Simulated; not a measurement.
# P2Cu3K3C, PBE +U: a self-consistent calculation at fixed positions

Program: an electronic-structure code (development build), plane waves with its own PAW datasets. The cell is a crystal's, with a point defect. It was generated, and needn't be a real material.

## Input

Lengths are in Å, energies in eV and positions fractional. Keys for the starting density, mixing and convergence are left out.

```yaml
crystal:
  lattice:
    - [2.968011, 4.978521, 0.040417]
    - [-2.907653, 4.943673, -0.006224]
    - [0.03405, -3.28447, 6.650754]
  atoms:
    - { symbol: P, position: [0.749137, 0.746688, 0.233889] }
    - { symbol: P, position: [0.262033, 0.256029, 0.768698] }
    - { symbol: Cu, position: [0.49617, 0.503367, 0.991174], spin: 1.0 }
    - { symbol: Cu, position: [0.003117, 0.508385, 0.998854], spin: 1.0 }
    - { symbol: Cu, position: [0.501955, 0.994704, 0.998656], spin: 1.0 }
    - { symbol: K, position: [0.496181, 0.494096, 0.500758] }
    - { symbol: K, position: [0.093197, 0.088929, 0.282434] }
    - { symbol: K, position: [0.908342, 0.89782, 0.717573] }
    - { symbol: C, position: [0.965824, 0.679096, 0.391766] }
kpoints:
  mp_grid: { grid: [4, 4, 3], shift: [0.0, 0.0, 0.5] }
magnetization:
  spin_polarized: true
scf:
  occupations: { method: gaussian, width: 0.0331 }
hamiltonian:
  pseudopotentials: { kind: paw }
  xc: pbe
  hubbard:
    projectors: all-electron-ortho-atomic
    sites: [{ species: Cu, l: d, u_eff: 3.68 }]
total_charge: 1
basis:
  ecutwfc: 420
```

## Result

- Free energy: -26253.1508 eV per cell, -2917.0168 eV per atom (its zero depends on the PAW datasets)
- Energy extrapolated to zero smearing: -26253.1493 eV per cell
- Valence electrons: 97
- k-points at the start of the run: 26
- Spin: collinear
- Total spin moment of the cell: about 0.6 μB

Electrons near each atom are the smooth valence density's integral over a sphere (radii in Å: P 1.39, Cu 1.40, K 1.40, C 1.06). The spheres may overlap, only waves up to 11 Å⁻¹ are summed, and the values aren't ionic charges. The spin moments are the program's own, from other spheres that don't overlap.

| Atom | Electrons | Spin moment, μB |
|---|---|---|
| P 1 | 5.90 | 0.00 |
| P 2 | 4.48 | 0.03 |
| Cu 3 | 18.49 | 0.02 |
| Cu 4 | 18.46 | 0.01 |
| Cu 5 | 18.46 | 0.02 |
| K 6 | 7.84 | 0.00 |
| K 7 | 7.84 | 0.01 |
| K 8 | 7.93 | 0.00 |
| C 9 | 4.24 | 0.07 |

Long-wave Fourier components of the smooth valence density, as its integral over the cell times exp(-iG·r), in electrons:

| h k l | d, Å | Re | Im |
|---|---|---|---|
| 0 0 1 | 6.661 | 40.8 | -0.78 |
| 1 0 0 | 4.945 | -9.19 | -0.23 |
| 0 1 0 | 4.865 | -14.2 | 5.02 |
| 1 1 -1 | 4.807 | -12.7 | -3.09 |
| 0 1 -1 | 4.511 | -11.9 | -0.12 |
| 1 0 -1 | 4.498 | -14.6 | 2.31 |
| 1 1 0 | 4.455 | -13.3 | 4.51 |
| 1 0 1 | 3.594 | -15.1 | -3.56 |
| 0 1 1 | 3.526 | -10.7 | -0.71 |
| 1 1 -2 | 3.508 | -11.5 | 1.87 |
| 0 0 2 | 3.331 | 37.3 | 4.89 |
| 0 1 -2 | 3.145 | -29.0 | 4.18 |
| 1 1 1 | 3.123 | -28.5 | 0.12 |
| 1 0 -2 | 3.115 | -29.7 | -1.41 |

This state isn't known to be the ground state.
